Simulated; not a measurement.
# LuBi2O4Cl, a composed functional: a self-consistent calculation at fixed positions

Program: an electronic-structure code (development build), plane waves with its own PAW datasets. The cell is a known structure type with other elements put in, at an estimated volume. It was generated, and needn't be a real material.

## Input

Lengths are in Å, energies in eV and positions fractional. Keys for the starting density, mixing and convergence are left out.

```yaml
crystal:
  lattice:
    - [3.821142, 0.0, 0.0]
    - [0.0, 3.821142, 0.0]
    - [0.0, 0.0, 9.073322]
  atoms:
    - { symbol: Lu, position: [0.0, 0.0, 0.0] }
    - { symbol: Bi, position: [0.5, 0.5, 0.7293] }
    - { symbol: Bi, position: [0.5, 0.5, 0.2707] }
    - { symbol: O, position: [0.5, 0.0, 0.854] }
    - { symbol: O, position: [0.0, 0.5, 0.854] }
    - { symbol: O, position: [0.5, 0.0, 0.146] }
    - { symbol: O, position: [0.0, 0.5, 0.146] }
    - { symbol: Cl, position: [0.0, 0.0, 0.5] }
kpoints:
  mp_grid: { grid: [3, 3, 1], shift: [0, 0, 0] }
magnetization:
  spin_polarized: false
scf:
  occupations: { method: fermi_dirac, width: 0.0119 }
hamiltonian:
  pseudopotentials: { kind: paw }
  xc: { exchange: pbesol, correlation: pbesol, exx: { coeff: 0.44 } }
basis:
  ecutwfc: 420
```

## Result

The hybrid ran on the mesh above. Its free energy and density were then corrected to a 5×5×2 mesh, by adding the change that a PBEsol run showed between the two meshes.

- Free energy: -42638.2483 eV per cell, -5329.7810 eV per atom (its zero depends on the PAW datasets)
- Valence electrons: 86
- k-points at the start of the run: 3
- Spin: not polarised

Electrons near each atom are the smooth valence density's integral over a sphere (radii in Å: Lu 1.40, Bi 1.40, O 0.95, Cl 1.28). The spheres may overlap, only waves up to 11 Å⁻¹ are summed, and the values aren't ionic charges.

| Atom | Electrons |
|---|---|
| Lu 1 | 22.93 |
| Bi 2 | 12.70 |
| Bi 3 | 12.70 |
| O 4 | 5.77 |
| O 5 | 5.77 |
| O 6 | 5.77 |
| O 7 | 5.77 |
| Cl 8 | 6.22 |

Long-wave Fourier components of the smooth valence density, as its integral over the cell times exp(-iG·r), in electrons:

| h k l | d, Å | Re | Im |
|---|---|---|---|
| 0 0 1 | 9.073 | 27.8 | 0.00 |
| 0 0 2 | 4.537 | -0.55 | 0.00 |
| 0 1 0 | 3.821 | 4.79 | 0.00 |
| 1 0 0 | 3.821 | 4.79 | 0.00 |
| 0 1 1 | 3.522 | 16.9 | 0.00 |
| 0 1 -1 | 3.522 | 16.9 | 0.00 |
| 1 0 1 | 3.522 | 16.9 | 0.00 |
| 1 0 -1 | 3.522 | 16.9 | 0.00 |
| 0 0 3 | 3.024 | 2.78 | 0.00 |
| 0 1 2 | 2.923 | 35.1 | 0.00 |
| 0 1 -2 | 2.923 | 35.1 | 0.00 |
| 1 0 2 | 2.923 | 35.1 | 0.00 |
| 1 0 -2 | 2.923 | 35.1 | 0.00 |
| 1 1 0 | 2.702 | 16.1 | 0.00 |

This state isn't known to be the ground state.
